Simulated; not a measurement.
# Fe2O6Sr2, PBE +U: a self-consistent calculation at fixed positions

Program: an electronic-structure code (development build), plane waves with its own PAW datasets. The cell is a known structure type with other elements put in, at an estimated volume. It was generated, and needn't be a real material.

## Input

Lengths are in Å, energies in eV and positions fractional. Keys for the starting density, mixing and convergence are left out.

```yaml
crystal:
  lattice:
    - [3.89597021, 0.0, 0.0]
    - [0.0, 3.89597021, 0.0]
    - [0.0, 0.0, 7.79194042]
  atoms:
    - { symbol: Fe, position: [0.0, 0.0, 0.0], spin: 4.0 }
    - { symbol: Fe, position: [0.0, 0.0, 0.5], spin: 4.0 }
    - { symbol: O, position: [0.5, 0.0, 0.0] }
    - { symbol: O, position: [0.5, 0.0, 0.5] }
    - { symbol: O, position: [0.0, 0.5, 0.0] }
    - { symbol: O, position: [0.0, 0.5, 0.5] }
    - { symbol: O, position: [0.0, 0.0, 0.25] }
    - { symbol: O, position: [0.0, 0.0, 0.75] }
    - { symbol: Sr, position: [0.5, 0.5, 0.25] }
    - { symbol: Sr, position: [0.5, 0.5, 0.75] }
kpoints:
  mp_grid: { grid: [5, 5, 3], shift: [0.0, 0.0, 0.5] }
magnetization:
  spin_polarized: true
scf:
  occupations: { method: gaussian, width: 0.0994 }
hamiltonian:
  pseudopotentials: { kind: paw }
  xc: pbe
  hubbard:
    projectors: all-electron-ortho-atomic
    sites: [{ species: Fe, l: d, u_eff: 6.89 }]
basis:
  ecutwfc: 420
```

## Result

- Free energy: -19451.2592 eV per cell, -1945.1259 eV per atom (its zero depends on the PAW datasets)
- Energy extrapolated to zero smearing: -19451.2475 eV per cell
- Valence electrons: 88
- k-points at the start of the run: 12
- Spin: collinear
- Total spin moment of the cell: about 8.5 μB

Electrons near each atom are the smooth valence density's integral over a sphere (radii in Å: Fe 1.40, O 0.95, Sr 1.40). The spheres may overlap, only waves up to 11 Å⁻¹ are summed, and the values aren't ionic charges. The spin moments are the program's own, from other spheres that don't overlap.

| Atom | Electrons | Spin moment, μB |
|---|---|---|
| Fe 1 | 16.26 | 3.73 |
| Fe 2 | 16.26 | 3.73 |
| O 3 | 5.68 | 0.04 |
| O 4 | 5.68 | 0.04 |
| O 5 | 5.68 | 0.04 |
| O 6 | 5.68 | 0.04 |
| O 7 | 5.68 | 0.00 |
| O 8 | 5.68 | 0.00 |
| Sr 9 | 8.06 | 0.01 |
| Sr 10 | 8.06 | 0.01 |

Long-wave Fourier components of the smooth valence density, as its integral over the cell times exp(-iG·r), in electrons:

| h k l | d, Å | Re | Im |
|---|---|---|---|
| 0 0 2 | 3.896 | 23.2 | 0.00 |
| 0 1 0 | 3.896 | 23.2 | 0.00 |
| 1 0 0 | 3.896 | 23.2 | 0.00 |
| 0 1 2 | 2.755 | 20.9 | 0.00 |
| 0 1 -2 | 2.755 | 20.9 | 0.00 |
| 1 0 2 | 2.755 | 20.9 | 0.00 |
| 1 0 -2 | 2.755 | 20.9 | 0.00 |
| 1 1 0 | 2.755 | 20.9 | 0.00 |
| 1 -1 0 | 2.755 | 20.9 | 0.00 |
| 1 1 2 | 2.249 | -8.70 | 0.00 |
| 1 1 -2 | 2.249 | -8.70 | 0.00 |
| 1 -1 2 | 2.249 | -8.70 | 0.00 |
| 1 -1 -2 | 2.249 | -8.70 | 0.00 |
| 0 0 4 | 1.948 | 37.9 | 0.00 |

This state isn't known to be the ground state.
